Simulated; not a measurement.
# Cu4Zn2Si2S8, r2SCAN: a self-consistent calculation at fixed positions

Program: an electronic-structure code (development build), plane waves with its own PAW datasets. The cell is strained, with displaced atoms. It was generated, and needn't be a real material.

## Input

Lengths are in Å, energies in eV and positions fractional. Keys for the starting density, mixing and convergence are left out.

```yaml
crystal:
  lattice:
    - [7.461447, -0.008935, -0.094867]
    - [-0.007689, 6.533954, 0.01889]
    - [-0.078311, 0.01812, 6.239793]
  atoms:
    - { symbol: Cu, position: [0.255289, 0.174923, 0.338345] }
    - { symbol: Cu, position: [0.254482, 0.821969, 0.828355] }
    - { symbol: Cu, position: [0.753912, 0.177452, 0.333637] }
    - { symbol: Cu, position: [0.744989, 0.821555, 0.834901] }
    - { symbol: Zn, position: [0.995442, 0.351492, 0.839186] }
    - { symbol: Zn, position: [0.50403, 0.654648, 0.343064] }
    - { symbol: Si, position: [0.003865, 0.675384, 0.344827] }
    - { symbol: Si, position: [0.505563, 0.323524, 0.838226] }
    - { symbol: S, position: [0.99733, 0.360518, 0.469493] }
    - { symbol: S, position: [0.497895, 0.634458, 0.95772] }
    - { symbol: S, position: [0.998803, 0.672284, 0.003865] }
    - { symbol: S, position: [0.499185, 0.317676, 0.499439] }
    - { symbol: S, position: [0.266251, 0.169301, 0.95767] }
    - { symbol: S, position: [0.238709, 0.828824, 0.456035] }
    - { symbol: S, position: [0.736343, 0.174306, 0.958425] }
    - { symbol: S, position: [0.766309, 0.830877, 0.454198] }
kpoints:
  mp_grid: { grid: [3, 3, 3], shift: [0.0, 0.0, 0.5] }
magnetization:
  spin_polarized: false
scf:
  occupations: { method: fermi_dirac }
  lower_state_search: "off"
hamiltonian:
  pseudopotentials: { kind: paw }
  xc: r2scan
basis:
  ecutwfc: 500
```

## Result

- Free energy: -41711.3167 eV per cell, -2606.9573 eV per atom (its zero depends on the PAW datasets)
- Energy extrapolated to zero smearing: -41711.3166 eV per cell
- Valence electrons: 156
- k-points at the start of the run: 14
- Spin: not polarised

Electrons near each atom are the smooth valence density's integral over a sphere (radii in Å: Cu 1.40, Zn 1.40, Si 1.40, S 1.32). The spheres may overlap, only waves up to 11 Å⁻¹ are summed, and the values aren't ionic charges.

| Atom | Electrons |
|---|---|
| Cu 1 | 18.61 |
| Cu 2 | 18.59 |
| Cu 3 | 18.62 |
| Cu 4 | 18.55 |
| Zn 5 | 11.34 |
| Zn 6 | 11.28 |
| Si 7 | 3.98 |
| Si 8 | 4.04 |
| S 9 | 5.52 |
| S 10 | 5.53 |
| S 11 | 5.56 |
| S 12 | 5.58 |
| S 13 | 5.47 |
| S 14 | 5.54 |
| S 15 | 5.54 |
| S 16 | 5.51 |

Long-wave Fourier components of the smooth valence density, as the integral over the cell of the density times exp(-iG·r), in electrons:

| h k l | d, Å | Re | Im |
|---|---|---|---|
| 1 0 0 | 7.460 | -1.31 | 0.65 |
| 0 1 0 | 6.534 | 14.7 | 0.13 |
| 0 0 1 | 6.238 | -1.16 | 0.75 |
| 1 -1 0 | 4.921 | -1.42 | 9.88 |
| 1 1 0 | 4.910 | -0.62 | -11.3 |
| 1 0 -1 | 4.846 | 6.23 | -8.86 |
| 1 0 1 | 4.727 | 7.37 | 11.0 |
| 0 1 1 | 4.525 | -33.3 | 18.1 |
| 0 1 -1 | 4.499 | 31.5 | 19.6 |
| 1 -1 -1 | 3.903 | -3.67 | 8.21 |
| 1 1 -1 | 3.881 | -5.69 | 7.10 |
| 1 1 1 | 3.835 | -3.27 | -6.67 |
| 1 -1 1 | 3.825 | -5.30 | -6.97 |
| 2 0 0 | 3.730 | -41.6 | 2.24 |

This state isn't known to be the ground state.
